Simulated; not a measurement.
# Pt4In4Ce4, PBE: a self-consistent calculation at fixed positions

Program: an electronic-structure code (development build), plane waves with its own PAW datasets. The cell is disordered. It was generated, and needn't be a real material.

## Input

Lengths are in Å, energies in eV and positions fractional. Keys for the starting density, mixing and convergence are left out.

```yaml
crystal:
  lattice:
    - [6.559624, -1.309452, -0.975254]
    - [-0.070537, 7.722152, -0.717226]
    - [-1.311871, -0.421569, 6.412948]
  atoms:
    - { symbol: Pt, position: [0.950765, 0.131936, 0.183081] }
    - { symbol: Pt, position: [0.312291, 0.82507, 0.858754] }
    - { symbol: Pt, position: [0.349124, 0.093879, 0.268141] }
    - { symbol: Pt, position: [0.513614, 0.57482, 0.86886] }
    - { symbol: In, position: [0.894961, 0.12119, 0.758122] }
    - { symbol: In, position: [0.174398, 0.444328, 0.968014] }
    - { symbol: In, position: [0.201502, 0.310486, 0.57367] }
    - { symbol: In, position: [0.889843, 0.817898, 0.492308] }
    - { symbol: Ce, position: [0.972618, 0.754721, 0.055647] }
    - { symbol: Ce, position: [0.412628, 0.688137, 0.437001] }
    - { symbol: Ce, position: [0.542602, 0.209876, 0.934033] }
    - { symbol: Ce, position: [0.77016, 0.415915, 0.508471] }
kpoints:
  mp_grid: { grid: [3, 3, 3], shift: [0.0, 0.5, 0.5] }
magnetization:
  spin_polarized: false
scf:
  occupations: { method: fermi_dirac }
  lower_state_search: "off"
hamiltonian:
  pseudopotentials: { kind: paw }
  xc: pbe
basis:
  ecutwfc: 420
```

## Result

- Free energy: -98788.0006 eV per cell, -8232.3334 eV per atom (its zero depends on the PAW datasets)
- Energy extrapolated to zero smearing: -98787.5171 eV per cell
- Valence electrons: 172
- k-points at the start of the run: 14
- Spin: not polarised

Electrons near each atom are the smooth valence density's integral over a sphere (radii in Å: Pt 1.40, In 1.40, Ce 1.40). The spheres may overlap, only waves up to 11 Å⁻¹ are summed, and the values aren't ionic charges.

| Atom | Electrons |
|---|---|
| Pt 1 | 17.03 |
| Pt 2 | 16.90 |
| Pt 3 | 16.84 |
| Pt 4 | 17.10 |
| In 5 | 11.68 |
| In 6 | 11.73 |
| In 7 | 11.76 |
| In 8 | 11.56 |
| Ce 9 | 9.39 |
| Ce 10 | 9.34 |
| Ce 11 | 9.38 |
| Ce 12 | 9.35 |

Long-wave Fourier components of the smooth valence density, as its integral over the cell times exp(-iG·r), in electrons:

| h k l | d, Å | Re | Im |
|---|---|---|---|
| 0 1 0 | 7.413 | 6.03 | -6.91 |
| 1 0 0 | 6.188 | 3.36 | -19.6 |
| 0 0 1 | 6.043 | 15.2 | 8.95 |
| 1 -1 0 | 5.485 | 13.9 | 12.2 |
| 1 0 -1 | 5.413 | -6.47 | 0.71 |
| 0 1 -1 | 5.320 | 11.9 | 23.6 |
| 1 -1 -1 | 4.406 | 5.92 | 8.84 |
| 1 1 -1 | 4.337 | 15.3 | -13.8 |
| 1 1 0 | 4.249 | 17.8 | -10.6 |
| 0 1 1 | 4.232 | -12.3 | -17.2 |
| 1 -1 1 | 3.787 | -25.4 | 2.05 |
| 0 2 0 | 3.707 | -14.1 | -16.6 |
| 1 0 1 | 3.705 | -6.58 | -20.8 |
| 1 -2 0 | 3.610 | -18.4 | -8.43 |

This state isn't known to be the ground state.
